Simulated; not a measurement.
# Sn, a composed functional: a self-consistent calculation at fixed positions

Program: an electronic-structure code (development build), plane waves with its own PAW datasets. The cell is a known structure type with other elements put in, then strained and with its atoms displaced. It was generated, and needn't be a real material.

## Input

Lengths are in Å, energies in eV and positions fractional. Keys for the starting density, mixing and convergence are left out.

```yaml
crystal:
  lattice:
    - [-0.066709, 2.469041, 2.442476]
    - [2.403106, -0.001634, 2.377401]
    - [2.407151, 2.408011, -0.00568]
  atoms:
    - { symbol: Sn, position: [0.033694, 0.997243, 0.991146] }
kpoints:
  mp_grid: { grid: [4, 4, 4], shift: [0, 0, 0] }
magnetization:
  spin_polarized: false
scf:
  occupations: { method: fermi_dirac }
hamiltonian:
  pseudopotentials: { kind: paw }
  xc: { exchange: pbe, correlation: pbe, exx: { coeff: 0.416 } }
basis:
  ecutwfc: 420
```

## Result

The hybrid ran on the mesh above. Its free energy and density were then corrected to a 6×6×6 mesh, by adding the change that a PBE run showed between the two meshes.

- Free energy: -6029.5879 eV per cell, -6029.5879 eV per atom (its zero depends on the PAW datasets)
- Valence electrons: 14
- k-points at the start of the run: 36
- Spin: not polarised

Electrons near each atom are the smooth valence density's integral over a sphere (radii in Å: Sn 1.40). The spheres may overlap, only waves up to 11 Å⁻¹ are summed, and the values aren't ionic charges.

| Atom | Electrons |
|---|---|
| Sn 1 | 12.04 |

Long-wave Fourier components of the smooth valence density, as its integral over the cell times exp(-iG·r), in electrons:

| h k l | d, Å | Re | Im |
|---|---|---|---|
| 1 0 0 | 2.880 | 7.62 | -1.64 |
| 0 0 1 | 2.786 | 7.54 | 0.42 |
| 0 1 0 | 2.779 | 7.54 | 0.13 |
| 1 1 1 | 2.777 | 7.46 | -1.04 |
| 1 0 1 | 2.438 | 6.54 | -1.03 |
| 0 1 1 | 2.437 | 6.61 | 0.48 |
| 1 1 0 | 2.412 | 6.44 | -1.27 |
| 1 -1 0 | 1.746 | 4.22 | -0.98 |
| 1 0 -1 | 1.739 | 4.16 | -1.14 |
| 2 1 1 | 1.735 | 4.03 | -1.47 |
| 1 1 2 | 1.702 | 4.14 | -0.34 |
| 0 1 -1 | 1.694 | 4.12 | -0.16 |
| 1 2 1 | 1.690 | 4.09 | -0.50 |
| 1 -1 -1 | 1.494 | 3.15 | -0.92 |

This state isn't known to be the ground state.
